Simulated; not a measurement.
# Sr2I2As2, a composed functional: a self-consistent calculation at fixed positions

Program: an electronic-structure code (development build), plane waves with its own PAW datasets. The cell is a known structure type with other elements put in, at an estimated volume. It was generated, and needn't be a real material.

## Input

Lengths are in Å, energies in eV and positions fractional. Keys for the starting density, mixing and convergence are left out.

```yaml
crystal:
  lattice:
    - [4.932101, 0.0, 0.0]
    - [-2.466051, 4.271326, 0.0]
    - [0.0, 0.0, 9.028936]
  atoms:
    - { symbol: Sr, position: [0.0, 0.0, 0.0] }
    - { symbol: Sr, position: [0.0, 0.0, 0.5] }
    - { symbol: I, position: [0.3333, 0.6667, 0.75] }
    - { symbol: I, position: [0.6666, 0.3333, 0.25] }
    - { symbol: As, position: [0.3333, 0.6667, 0.25] }
    - { symbol: As, position: [0.6666, 0.3333, 0.75] }
kpoints:
  mp_grid: { grid: [4, 4, 2], shift: [0.0, 0.0, 0.5] }
magnetization:
  spin_polarized: false
scf:
  occupations: { method: fermi_dirac }
  lower_state_search: "off"
hamiltonian:
  pseudopotentials: { kind: paw }
  xc: { exchange: { b88: 0.65, rpbe: 0.35 }, correlation: lyp }
basis:
  ecutwfc: 420
```

## Result

- Free energy: -31893.1543 eV per cell, -5315.5257 eV per atom (its zero depends on the PAW datasets)
- Energy extrapolated to zero smearing: -31893.1040 eV per cell
- Valence electrons: 84
- k-points at the start of the run: 7
- Spin: not polarised

Electrons near each atom are the smooth valence density's integral over a sphere (radii in Å: Sr 1.40, I 1.40, As 1.40). The spheres may overlap, only waves up to 11 Å⁻¹ are summed, and the values aren't ionic charges.

| Atom | Electrons |
|---|---|
| Sr 1 | 7.95 |
| Sr 2 | 7.95 |
| I 3 | 15.13 |
| I 4 | 15.13 |
| As 5 | 14.00 |
| As 6 | 14.00 |

Long-wave Fourier components of the smooth valence density, as its integral over the cell times exp(-iG·r), in electrons:

| h k l | d, Å | Re | Im |
|---|---|---|---|
| 0 0 2 | 4.514 | -38.0 | 0.00 |
| 0 1 0 | 4.271 | -12.3 | 0.00 |
| 1 0 0 | 4.271 | -12.3 | -0.01 |
| 1 -1 0 | 4.271 | -12.3 | -0.01 |
| 0 1 1 | 3.861 | -0.79 | 0.00 |
| 0 1 -1 | 3.861 | 0.79 | 0.00 |
| 1 0 1 | 3.861 | 0.79 | 0.00 |
| 1 0 -1 | 3.861 | -0.79 | 0.00 |
| 1 -1 1 | 3.861 | -0.79 | 0.00 |
| 1 -1 -1 | 3.861 | 0.79 | 0.00 |
| 0 1 2 | 3.103 | 30.1 | 0.00 |
| 0 1 -2 | 3.103 | 30.1 | 0.00 |
| 1 0 2 | 3.103 | 30.2 | 0.01 |
| 1 0 -2 | 3.103 | 30.2 | 0.01 |

This state isn't known to be the ground state.
